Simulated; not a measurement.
# Gd4In2Ge4Ba2H2Br2, PBE: a self-consistent calculation at fixed positions

Program: an electronic-structure code (development build), plane waves with its own PAW datasets. The cell is a stack of two films. It was generated, and needn't be a real material.

## Input

Lengths are in Å, energies in eV and positions fractional. Keys for the starting density, mixing and convergence are left out.

```yaml
crystal:
  lattice:
    - [4.379559, 0.059976, 0.023761]
    - [-0.10072, -7.329269, -0.040643]
    - [0.065825, 0.067047, 12.332604]
  atoms:
    - { symbol: Gd, position: [0.873094, 0.095121, 0.42501] }
    - { symbol: Gd, position: [0.873721, 0.592552, 0.506586] }
    - { symbol: Gd, position: [0.874897, 0.731118, 0.215824] }
    - { symbol: Gd, position: [0.848504, 0.233195, 0.13384] }
    - { symbol: In, position: [0.359078, 0.408029, 0.319401] }
    - { symbol: In, position: [0.38426, 0.893369, 0.033803] }
    - { symbol: Ge, position: [0.360638, 0.276817, 0.538867] }
    - { symbol: Ge, position: [0.373919, 0.766022, 0.391749] }
    - { symbol: Ge, position: [0.373279, 0.532435, 0.111102] }
    - { symbol: Ge, position: [0.351782, 0.022828, 0.25366] }
    - { symbol: Ba, position: [0.325019, 0.602684, 0.689271] }
    - { symbol: Ba, position: [0.858947, 0.268876, 0.883761] }
    - { symbol: H, position: [0.32873, 0.427166, 0.882306] }
    - { symbol: H, position: [0.827119, 0.43311, 0.695794] }
    - { symbol: Br, position: [0.315919, 0.103812, 0.68967] }
    - { symbol: Br, position: [0.831644, 0.760651, 0.887771] }
kpoints:
  mp_grid: { grid: [4, 3, 2], shift: [0.0, 0.5, 0.5] }
magnetization:
  spin_polarized: false
scf:
  occupations: { method: fermi_dirac }
  lower_state_search: "off"
hamiltonian:
  pseudopotentials: { kind: paw }
  xc: pbe
basis:
  ecutwfc: 420
```

## Result

- Free energy: -83181.1829 eV per cell, -5198.8239 eV per atom (its zero depends on the PAW datasets)
- Energy extrapolated to zero smearing: -83179.4902 eV per cell
- Valence electrons: 190
- k-points at the start of the run: 12
- Spin: not polarised

Electrons near each atom are the smooth valence density's integral over a sphere (radii in Å: Gd 1.40, In 1.40, Ge 1.40, Ba 1.40, H 0.66, Br 1.40). The spheres may overlap, only waves up to 11 Å⁻¹ are summed, and the values aren't ionic charges.

| Atom | Electrons |
|---|---|
| Gd 1 | 15.87 |
| Gd 2 | 15.97 |
| Gd 3 | 15.90 |
| Gd 4 | 15.90 |
| In 5 | 11.52 |
| In 6 | 11.42 |
| Ge 7 | 13.18 |
| Ge 8 | 13.06 |
| Ge 9 | 12.94 |
| Ge 10 | 13.04 |
| Ba 11 | 7.47 |
| Ba 12 | 7.40 |
| H 13 | 0.64 |
| H 14 | 0.63 |
| Br 15 | 6.20 |
| Br 16 | 6.08 |

Long-wave Fourier components of the smooth valence density, as its integral over the cell times exp(-iG·r), in electrons:

| h k l | d, Å | Re | Im |
|---|---|---|---|
| 0 0 1 | 12.332 | -17.8 | -51.8 |
| 0 1 0 | 7.327 | -5.89 | -0.15 |
| 0 1 -1 | 6.329 | -1.02 | 12.5 |
| 0 1 1 | 6.269 | 12.9 | -3.84 |
| 0 0 2 | 6.166 | 6.70 | -7.58 |
| 0 1 -2 | 4.743 | 2.11 | -18.7 |
| 0 1 2 | 4.693 | -11.8 | 9.21 |
| 1 0 0 | 4.378 | -6.27 | -9.75 |
| 1 0 1 | 4.140 | -3.68 | 8.85 |
| 1 0 -1 | 4.112 | -0.58 | 2.17 |
| 0 0 3 | 4.111 | -21.5 | -8.48 |
| 1 -1 0 | 3.804 | -1.02 | 3.36 |
| 1 1 0 | 3.714 | 2.45 | -1.25 |
| 0 2 0 | 3.663 | -14.1 | -18.2 |

This state isn't known to be the ground state.
